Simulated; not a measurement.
# EuMn2Ge2, a composed functional: a self-consistent calculation at fixed positions

Program: an electronic-structure code (development build), plane waves with its own PAW datasets. The cell is a known structure type with other elements put in, at an estimated volume. It was generated, and needn't be a real material.

## Input

Lengths are in Å, energies in eV and positions fractional. Keys for the starting density, mixing and convergence are left out.

```yaml
crystal:
  lattice:
    - [0.0, 4.14930298, 0.0]
    - [4.14930298, 0.0, 0.0]
    - [2.07465149, 2.07465149, -5.44654159]
  atoms:
    - { symbol: Eu, position: [0.0, 0.0, 0.0] }
    - { symbol: Mn, position: [0.75, 0.25, 0.5] }
    - { symbol: Mn, position: [0.25, 0.75, 0.5] }
    - { symbol: Ge, position: [0.3807, 0.3807, 0.2386] }
    - { symbol: Ge, position: [0.6193, 0.6193, 0.7614] }
kpoints:
  mp_grid: { grid: [5, 5, 4], shift: [0.0, 0.0, 0.0] }
magnetization:
  spin_polarized: false
scf:
  occupations: { method: fermi_dirac }
  lower_state_search: "off"
hamiltonian:
  pseudopotentials: { kind: paw }
  xc:
    exchange: { pbe: { weight: 1.0, kappa: 0.613, mu: 0.1588 } }
    correlation: { pbe: { weight: 1.0, beta: 0.0848 } }
basis:
  ecutwfc: 420
```

## Result

- Free energy: -24943.0744 eV per cell, -4988.6149 eV per atom (its zero depends on the PAW datasets)
- Energy extrapolated to zero smearing: -24942.5319 eV per cell
- Valence electrons: 75
- k-points at the start of the run: 33
- Spin: not polarised

Electrons near each atom are the smooth valence density's integral over a sphere (radii in Å: Eu 1.40, Mn 1.40, Ge 1.40). The spheres may overlap, only waves up to 11 Å⁻¹ are summed, and the values aren't ionic charges.

| Atom | Electrons |
|---|---|
| Eu 1 | 14.70 |
| Mn 2 | 14.48 |
| Mn 3 | 14.48 |
| Ge 4 | 13.16 |
| Ge 5 | 13.16 |

Long-wave Fourier components of the smooth valence density, as its integral over the cell times exp(-iG·r), in electrons:

| h k l | d, Å | Re | Im |
|---|---|---|---|
| 0 0 1 | 5.447 | -11.0 | 0.00 |
| 0 1 0 | 3.877 | -4.39 | 0.00 |
| 0 1 1 | 3.877 | -4.39 | 0.00 |
| 1 0 0 | 3.877 | -4.39 | 0.00 |
| 1 0 1 | 3.877 | -4.39 | 0.00 |
| 1 1 1 | 2.934 | 7.99 | 0.00 |
| 1 -1 0 | 2.934 | 7.99 | 0.00 |
| 0 1 2 | 2.732 | 20.2 | 0.00 |
| 0 1 -1 | 2.732 | 20.2 | 0.00 |
| 1 0 2 | 2.732 | 20.2 | 0.00 |
| 1 0 -1 | 2.732 | 20.2 | 0.00 |
| 0 0 2 | 2.723 | 9.97 | 0.00 |
| 1 1 0 | 2.583 | 28.2 | 0.00 |
| 1 1 2 | 2.583 | 28.1 | 0.00 |

This state isn't known to be the ground state.
